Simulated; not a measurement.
# As4Pa2, r2SCAN: a self-consistent calculation at fixed positions

Program: an electronic-structure code (development build), plane waves with its own PAW datasets. The cell is strained, with displaced atoms. It was generated, and needn't be a real material.

## Input

Lengths are in Å, energies in eV and positions fractional. Keys for the starting density, mixing and convergence are left out.

```yaml
crystal:
  lattice:
    - [3.956727, -0.014637, 0.045678]
    - [-0.014637, 3.941165, 0.027317]
    - [0.093554, 0.055949, 8.132605]
  atoms:
    - { symbol: As, position: [0.048557, 0.515538, 0.341531] }
    - { symbol: As, position: [0.518796, 0.996981, 0.661284] }
    - { symbol: As, position: [0.994502, 0.063372, 0.992053] }
    - { symbol: As, position: [0.484656, 0.441518, 0.997763] }
    - { symbol: Pa, position: [0.976084, 0.550976, 0.744822] }
    - { symbol: Pa, position: [0.483135, 0.038742, 0.284101] }
kpoints:
  mp_grid: { grid: [5, 5, 3], shift: [0.0, 0.0, 0.5] }
magnetization:
  spin_polarized: false
scf:
  occupations: { method: fermi_dirac }
  lower_state_search: "off"
hamiltonian:
  pseudopotentials: { kind: paw }
  xc: r2scan
basis:
  ecutwfc: 500
```

## Result

- Free energy: -46778.1796 eV per cell, -7796.3633 eV per atom (its zero depends on the PAW datasets)
- Energy extrapolated to zero smearing: -46778.1225 eV per cell
- Valence electrons: 86
- k-points at the start of the run: 38
- Spin: not polarised

Electrons near each atom are the smooth valence density's integral over a sphere (radii in Å: As 1.40, Pa 1.40). The spheres may overlap, only waves up to 11 Å⁻¹ are summed, and the values aren't ionic charges.

| Atom | Electrons |
|---|---|
| As 1 | 14.46 |
| As 2 | 14.42 |
| As 3 | 14.39 |
| As 4 | 14.39 |
| Pa 5 | 9.82 |
| Pa 6 | 9.78 |

Long-wave Fourier components of the smooth valence density, as its integral over the cell times exp(-iG·r), in electrons:

| h k l | d, Å | Re | Im |
|---|---|---|---|
| 0 0 1 | 8.130 | 10.3 | 1.29 |
| 0 0 2 | 4.065 | -0.26 | 4.27 |
| 1 0 0 | 3.956 | -0.43 | -2.58 |
| 0 1 0 | 3.941 | 0.04 | -6.83 |
| 1 0 1 | 3.590 | -4.36 | -5.45 |
| 0 1 1 | 3.566 | -3.52 | -1.06 |
| 0 1 -1 | 3.527 | 1.29 | -16.5 |
| 1 0 -1 | 3.525 | 6.75 | 6.75 |
| 1 0 2 | 2.868 | 4.13 | 16.0 |
| 0 1 2 | 2.849 | 0.04 | -23.3 |
| 0 1 -2 | 2.810 | -0.47 | 7.08 |
| 1 0 -2 | 2.803 | -3.79 | -16.0 |
| 1 -1 0 | 2.803 | -8.29 | 1.54 |
| 1 1 0 | 2.781 | -8.68 | 6.83 |

This state isn't known to be the ground state.
